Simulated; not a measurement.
# Ti2S2, r2SCAN: a self-consistent calculation at fixed positions

Program: an electronic-structure code (development build), plane waves with its own PAW datasets. The cell is a known structure type with other elements put in, at an estimated volume. It was generated, and needn't be a real material.

## Input

Lengths are in Å, energies in eV and positions fractional. Keys for the starting density, mixing and convergence are left out.

```yaml
crystal:
  lattice:
    - [1.925888, 3.335733, 0.0]
    - [-1.925888, 3.335733, 0.0]
    - [0.0, 0.0, 6.300701]
  atoms:
    - { symbol: Ti, position: [0.66667, 0.66666, 0.0], spin: 1.0 }
    - { symbol: Ti, position: [0.33334, 0.33333, 0.5], spin: 1.0 }
    - { symbol: S, position: [0.66667, 0.66666, 0.375] }
    - { symbol: S, position: [0.33334, 0.33333, 0.875] }
kpoints:
  mp_grid: { grid: [5, 5, 3], shift: [0.0, 0.0, 0.0] }
magnetization:
  spin_polarized: true
scf:
  occupations: { method: fermi_dirac }
hamiltonian:
  pseudopotentials: { kind: paw }
  xc: r2scan
basis:
  ecutwfc: 500
```

## Result

- Free energy: -6824.8018 eV per cell, -1706.2004 eV per atom (its zero depends on the PAW datasets)
- Energy extrapolated to zero smearing: -6824.7285 eV per cell
- Valence electrons: 36
- k-points at the start of the run: 10
- Spin: collinear
- Total spin moment of the cell: about 3.6 μB

Electrons near each atom are the smooth valence density's integral over a sphere (radii in Å: Ti 1.40, S 1.32). The spheres may overlap, only waves up to 11 Å⁻¹ are summed, and the values aren't ionic charges. The spin moments are the program's own, from other spheres that don't overlap.

| Atom | Electrons | Spin moment, μB |
|---|---|---|
| Ti 1 | 11.08 | 1.21 |
| Ti 2 | 11.08 | 1.21 |
| S 3 | 5.68 | -0.01 |
| S 4 | 5.68 | -0.01 |

Long-wave Fourier components of the smooth valence density, as the integral over the cell of the density times exp(-iG·r), in electrons:

| h k l | d, Å | Re | Im |
|---|---|---|---|
| 0 1 0 | 3.336 | -11.1 | 0.00 |
| 1 1 0 | 3.336 | -11.1 | 0.00 |
| 1 0 0 | 3.336 | -11.1 | 0.00 |
| 0 0 2 | 3.150 | 15.2 | 5.83 |
| 0 1 1 | 2.948 | 3.20 | 9.32 |
| 0 1 -1 | 2.948 | -3.20 | 9.32 |
| 1 0 1 | 2.948 | 3.20 | 9.32 |
| 1 0 -1 | 2.948 | -3.20 | 9.32 |
| 1 1 1 | 2.948 | -3.20 | -9.32 |
| 1 1 -1 | 2.948 | 3.20 | -9.32 |
| 0 1 2 | 2.290 | -5.79 | -1.35 |
| 0 1 -2 | 2.290 | -5.79 | 1.35 |
| 1 0 2 | 2.290 | -5.79 | -1.35 |
| 1 0 -2 | 2.290 | -5.79 | 1.35 |

This state isn't known to be the ground state.
